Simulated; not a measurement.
# N2Be2, PBE: a self-consistent calculation at fixed positions

Program: an electronic-structure code (development build), plane waves with its own PAW datasets. The cell is a crystal's, with a point defect. It was generated, and needn't be a real material.

## Input

Lengths are in Å, energies in eV and positions fractional. Keys for the starting density, mixing and convergence are left out.

```yaml
crystal:
  lattice:
    - [1.51019, 2.621889, -0.003129]
    - [-1.514816, 2.62456, -0.004089]
    - [0.001652, -0.007175, 5.222629]
  atoms:
    - { symbol: "N", position: [0.300006, 0.337635, 0.263591] }
    - { symbol: "N", position: [0.675553, 0.644522, 0.699918] }
    - { symbol: Be, position: [0.365692, 0.277398, 0.627555] }
    - { symbol: Be, position: [0.663194, 0.648032, 0.366907] }
kpoints:
  mp_grid: { grid: [7, 7, 4], shift: [0.5, 0.0, 0.0] }
magnetization:
  spin_polarized: false
scf:
  occupations: { method: gaussian, width: 0.0744 }
  lower_state_search: "off"
hamiltonian:
  pseudopotentials: { kind: paw }
  xc: pbe
basis:
  ecutwfc: 420
```

## Result

- Free energy: -952.5048 eV per cell, -238.1262 eV per atom (its zero depends on the PAW datasets)
- Energy extrapolated to zero smearing: -952.4993 eV per cell
- Valence electrons: 14
- k-points at the start of the run: 99
- Spin: not polarised

Electrons near each atom are the smooth valence density's integral over a sphere (radii in Å: N 1.02, Be 1.31). The spheres may overlap, only waves up to 11 Å⁻¹ are summed, and the values aren't ionic charges.

| Atom | Electrons |
|---|---|
| N 1 | 4.65 |
| N 2 | 4.79 |
| Be 3 | 3.05 |
| Be 4 | 3.12 |

Long-wave Fourier components of the smooth valence density, as its integral over the cell times exp(-iG·r), in electrons:

| h k l | d, Å | Re | Im |
|---|---|---|---|
| 0 0 1 | 5.223 | -3.46 | -0.21 |
| 1 1 0 | 2.623 | -3.53 | -0.53 |
| 0 1 0 | 2.623 | -3.63 | -0.21 |
| 1 0 0 | 2.619 | -2.65 | -0.05 |
| 0 0 2 | 2.611 | -5.32 | -1.26 |
| 1 1 -1 | 2.347 | -3.20 | 0.02 |
| 0 1 -1 | 2.345 | 4.61 | -0.33 |
| 0 1 1 | 2.342 | -3.06 | -0.48 |
| 1 0 -1 | 2.342 | 5.09 | -0.15 |
| 1 1 1 | 2.342 | 4.62 | 1.16 |
| 1 0 1 | 2.340 | -3.68 | -0.89 |
| 1 1 -2 | 1.853 | 2.84 | -0.29 |
| 0 1 -2 | 1.852 | 0.68 | -0.07 |
| 1 0 -2 | 1.850 | -0.09 | -0.05 |

This state isn't known to be the ground state.
